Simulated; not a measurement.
# RbF, r2SCAN: a self-consistent calculation at fixed positions

Program: an electronic-structure code (development build), plane waves with its own PAW datasets. The cell is a known structure type with other elements put in, at an estimated volume. It was generated, and needn't be a real material.

## Input

Lengths are in Å, energies in eV and positions fractional. Keys for the starting density, mixing and convergence are left out.

```yaml
crystal:
  lattice:
    - [0.0, 2.908831, 2.908831]
    - [2.908831, 0.0, 2.908831]
    - [2.908831, 2.908831, 0.0]
  atoms:
    - { symbol: Rb, position: [0.0, 0.0, 0.0] }
    - { symbol: F, position: [0.5, 0.5, 0.5] }
kpoints:
  mp_grid: { grid: [5, 5, 5], shift: [0.0, 0.0, 0.0] }
magnetization:
  spin_polarized: false
scf:
  occupations: { method: gaussian, width: 0.1169 }
  lower_state_search: "off"
hamiltonian:
  pseudopotentials: { kind: paw }
  xc: r2scan
basis:
  ecutwfc: 500
```

## Result

- Free energy: -4090.5583 eV per cell, -2045.2792 eV per atom (its zero depends on the PAW datasets)
- Energy extrapolated to zero smearing: -4090.5583 eV per cell
- Valence electrons: 16
- k-points at the start of the run: 10
- Spin: not polarised

Electrons near each atom are the smooth valence density's integral over a sphere (radii in Å: Rb 1.40, F 0.96). The spheres may overlap, only waves up to 11 Å⁻¹ are summed, and the values aren't ionic charges.

| Atom | Electrons |
|---|---|
| Rb 1 | 7.46 |
| F 2 | 6.69 |

Long-wave Fourier components of the smooth valence density, as its integral over the cell times exp(-iG·r), in electrons:

| h k l | d, Å | Re | Im |
|---|---|---|---|
| 0 0 1 | 3.359 | -1.16 | 0.00 |
| 0 1 0 | 3.359 | -1.16 | 0.00 |
| 1 0 0 | 3.359 | -1.16 | 0.00 |
| 1 1 1 | 3.359 | -1.16 | 0.00 |
| 0 1 1 | 2.909 | 9.56 | 0.00 |
| 1 0 1 | 2.909 | 9.56 | 0.00 |
| 1 1 0 | 2.909 | 9.56 | 0.00 |
| 0 1 -1 | 2.057 | 6.10 | 0.00 |
| 1 0 -1 | 2.057 | 6.10 | 0.00 |
| 1 1 2 | 2.057 | 6.10 | 0.00 |
| 1 2 1 | 2.057 | 6.10 | 0.00 |
| 1 -1 0 | 2.057 | 6.10 | 0.00 |
| 2 1 1 | 2.057 | 6.10 | 0.00 |
| 0 1 2 | 1.754 | -2.22 | 0.00 |

This state isn't known to be the ground state.
